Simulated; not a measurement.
# Pd3S8P2Sn, r2SCAN: a self-consistent calculation at fixed positions

Program: an electronic-structure code (development build), plane waves with its own PAW datasets. The cell is a crystal's, with a point defect. It was generated, and needn't be a real material.

## Input

Lengths are in Å, energies in eV and positions fractional. Keys for the starting density, mixing and convergence are left out.

```yaml
crystal:
  lattice:
    - [6.927523, -3.4e-05, -0.01187]
    - [-3.46379, 5.999903, -0.012373]
    - [-0.01257, -0.022387, 7.293361]
  atoms:
    - { symbol: Pd, position: [0.500363, 0.005041, 0.002983] }
    - { symbol: Pd, position: [0.005423, 0.494637, 0.00255] }
    - { symbol: Pd, position: [0.49943, 0.493731, 0.002405] }
    - { symbol: S, position: [0.175099, 0.823678, 0.176611] }
    - { symbol: S, position: [0.174396, 0.344334, 0.18101] }
    - { symbol: S, position: [0.644352, 0.819916, 0.176551] }
    - { symbol: S, position: [0.822814, 0.171824, 0.823686] }
    - { symbol: S, position: [0.350229, 0.182383, 0.815689] }
    - { symbol: S, position: [0.82553, 0.650228, 0.822207] }
    - { symbol: P, position: [0.337224, 0.678295, 0.299287] }
    - { symbol: P, position: [0.656483, 0.325777, 0.700831] }
    - { symbol: S, position: [0.333197, 0.661466, 0.58444] }
    - { symbol: S, position: [0.665262, 0.33139, 0.421697] }
    - { symbol: Sn, position: [0.016951, 0.944462, 0.489342] }
kpoints:
  mp_grid: { grid: [3, 3, 3], shift: [0.5, 0.5, 0.5] }
magnetization:
  spin_polarized: false
scf:
  occupations: { method: cold, width: 0.1151 }
  lower_state_search: "off"
hamiltonian:
  pseudopotentials: { kind: paw }
  xc: r2scan
basis:
  ecutwfc: 500
```

## Result

- Free energy: -35763.2787 eV per cell, -2554.5199 eV per atom (its zero depends on the PAW datasets)
- Energy extrapolated to zero smearing: -35763.2684 eV per cell
- Valence electrons: 126
- k-points at the start of the run: 14
- Spin: not polarised

Electrons near each atom are the smooth valence density's integral over a sphere (radii in Å: Pd 1.40, S 1.32, P 1.39, Sn 1.40). The spheres may overlap, only waves up to 11 Å⁻¹ are summed, and the values aren't ionic charges.

| Atom | Electrons |
|---|---|
| Pd 1 | 17.53 |
| Pd 2 | 17.53 |
| Pd 3 | 17.56 |
| S 4 | 5.64 |
| S 5 | 5.49 |
| S 6 | 5.59 |
| S 7 | 5.53 |
| S 8 | 5.63 |
| S 9 | 5.50 |
| P 10 | 5.40 |
| P 11 | 5.46 |
| S 12 | 5.29 |
| S 13 | 5.35 |
| Sn 14 | 11.88 |

Long-wave Fourier components of the smooth valence density, as its integral over the cell times exp(-iG·r), in electrons:

| h k l | d, Å | Re | Im |
|---|---|---|---|
| 0 0 1 | 7.293 | 39.0 | -1.39 |
| 0 1 0 | 6.000 | -10.4 | 2.16 |
| 1 -1 0 | 6.000 | -10.7 | -5.02 |
| 1 0 0 | 5.999 | -10.4 | -1.97 |
| 0 1 -1 | 4.647 | -28.1 | -4.13 |
| 1 0 -1 | 4.647 | -10.7 | 1.38 |
| 1 -1 1 | 4.633 | -10.3 | 4.75 |
| 1 -1 -1 | 4.633 | -26.9 | 4.93 |
| 1 0 1 | 4.620 | -28.1 | 0.16 |
| 0 1 1 | 4.620 | -9.89 | -5.50 |
| 0 0 2 | 3.647 | 36.2 | -0.35 |
| 1 -2 0 | 3.464 | -2.34 | -7.10 |
| 1 1 0 | 3.464 | 0.25 | 3.32 |
| 2 -1 0 | 3.464 | -0.83 | -2.92 |

This state isn't known to be the ground state.
